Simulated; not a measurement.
# Pt2Si2, PBE: a self-consistent calculation at fixed positions

Program: an electronic-structure code (development build), plane waves with its own PAW datasets. The cell is a known structure type with other elements put in, then strained and with its atoms displaced. It was generated, and needn't be a real material.

## Input

Lengths are in Å, energies in eV and positions fractional. Keys for the starting density, mixing and convergence are left out.

```yaml
crystal:
  lattice:
    - [1.871875, 3.166113, -0.05191]
    - [-2.055412, 3.272078, -0.099053]
    - [0.056971, -0.105328, 4.739045]
  atoms:
    - { symbol: Pt, position: [0.990082, 0.00854, 0.002213] }
    - { symbol: Pt, position: [0.064955, 0.026143, 0.47623] }
    - { symbol: Si, position: [0.331588, 0.310662, 0.246775] }
    - { symbol: Si, position: [0.613654, 0.629314, 0.761225] }
kpoints:
  mp_grid: { grid: [6, 5, 4], shift: [0.0, 0.0, 0.5] }
magnetization:
  spin_polarized: false
scf:
  occupations: { method: fermi_dirac }
  lower_state_search: "off"
hamiltonian:
  pseudopotentials: { kind: paw }
  xc: pbe
basis:
  ecutwfc: 420
```

## Result

- Free energy: -26317.2229 eV per cell, -6579.3057 eV per atom (its zero depends on the PAW datasets)
- Energy extrapolated to zero smearing: -26317.2028 eV per cell
- Valence electrons: 44
- k-points at the start of the run: 60
- Spin: not polarised

Electrons near each atom are the smooth valence density's integral over a sphere (radii in Å: Pt 1.40, Si 1.40). The spheres may overlap, only waves up to 11 Å⁻¹ are summed, and the values aren't ionic charges.

| Atom | Electrons |
|---|---|
| Pt 1 | 17.80 |
| Pt 2 | 17.83 |
| Si 3 | 4.16 |
| Si 4 | 3.75 |

Long-wave Fourier components of the smooth valence density, as the integral over the cell of the density times exp(-iG·r), in electrons:

| h k l | d, Å | Re | Im |
|---|---|---|---|
| 0 0 1 | 4.734 | 0.38 | -2.37 |
| 0 1 0 | 3.432 | 22.5 | -2.98 |
| 1 0 0 | 3.269 | 20.7 | -4.26 |
| 1 1 0 | 3.213 | 20.4 | -6.51 |
| 0 1 -1 | 2.838 | 1.87 | 3.09 |
| 0 1 1 | 2.723 | -1.29 | -0.73 |
| 1 1 -1 | 2.716 | 1.19 | 6.19 |
| 1 0 -1 | 2.696 | 2.49 | 6.16 |
| 1 0 1 | 2.685 | -0.78 | 2.82 |
| 1 1 1 | 2.605 | 1.92 | 4.25 |
| 0 0 2 | 2.367 | 15.5 | 2.29 |
| 0 1 -2 | 1.989 | 11.9 | -2.99 |
| 1 -1 0 | 1.961 | 11.9 | -0.78 |
| 1 1 -2 | 1.948 | 9.93 | -4.40 |

This state isn't known to be the ground state.
